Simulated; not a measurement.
# Cr2O4, r2SCAN: a self-consistent calculation at fixed positions

Program: an electronic-structure code (development build), plane waves with its own PAW datasets. The cell is a known structure type with other elements put in, at an estimated volume. It was generated, and needn't be a real material.

## Input

Lengths are in Å, energies in eV and positions fractional. Keys for the starting density, mixing and convergence are left out.

```yaml
crystal:
  lattice:
    - [4.4468597, 0.0, 0.0]
    - [0.0, 4.4468597, 0.0]
    - [0.0, 0.0, 2.92315068]
  atoms:
    - { symbol: Cr, position: [0.0, 0.0, 0.0], spin: 3.0 }
    - { symbol: Cr, position: [0.5, 0.5, 0.5], spin: 3.0 }
    - { symbol: O, position: [0.304, 0.304, 0.0] }
    - { symbol: O, position: [0.696, 0.696, 0.0] }
    - { symbol: O, position: [0.804, 0.196, 0.5] }
    - { symbol: O, position: [0.196, 0.804, 0.5] }
kpoints:
  mp_grid: { grid: [4, 4, 6], shift: [0.0, 0.0, 0.0] }
magnetization:
  spin_polarized: true
scf:
  occupations: { method: gaussian, width: 0.0678 }
hamiltonian:
  pseudopotentials: { kind: paw }
  xc: r2scan
basis:
  ecutwfc: 500
```

## Result

- Free energy: -9042.4418 eV per cell, -1507.0736 eV per atom (its zero depends on the PAW datasets)
- Energy extrapolated to zero smearing: -9042.4396 eV per cell
- Valence electrons: 52
- k-points at the start of the run: 24
- Spin: collinear
- Total spin moment of the cell: about 4.0 μB

Electrons near each atom are the smooth valence density's integral over a sphere (radii in Å: Cr 1.40, O 0.95). The spheres may overlap, only waves up to 11 Å⁻¹ are summed, and the values aren't ionic charges. The spin moments are the program's own, from other spheres that don't overlap.

| Atom | Electrons | Spin moment, μB |
|---|---|---|
| Cr 1 | 14.58 | 1.87 |
| Cr 2 | 14.58 | 1.87 |
| O 3 | 5.76 | -0.12 |
| O 4 | 5.76 | -0.12 |
| O 5 | 5.76 | -0.12 |
| O 6 | 5.76 | -0.12 |

Long-wave Fourier components of the smooth valence density, as its integral over the cell times exp(-iG·r), in electrons:

| h k l | d, Å | Re | Im |
|---|---|---|---|
| 1 1 0 | 3.144 | 20.9 | 0.00 |
| 1 -1 0 | 3.144 | 20.9 | 0.00 |
| 0 1 1 | 2.443 | 10.7 | 0.00 |
| 0 1 -1 | 2.443 | 10.7 | 0.00 |
| 1 0 1 | 2.443 | 10.7 | 0.00 |
| 1 0 -1 | 2.443 | 10.7 | 0.00 |
| 0 2 0 | 2.223 | 3.90 | 0.00 |
| 2 0 0 | 2.223 | 3.90 | 0.00 |
| 1 1 1 | 2.141 | -11.8 | 0.00 |
| 1 1 -1 | 2.141 | -11.8 | 0.00 |
| 1 -1 1 | 2.141 | 11.8 | 0.00 |
| 1 -1 -1 | 2.141 | 11.8 | 0.00 |
| 1 2 0 | 1.989 | 7.17 | 0.00 |
| 1 -2 0 | 1.989 | -7.17 | 0.00 |

This state isn't known to be the ground state.
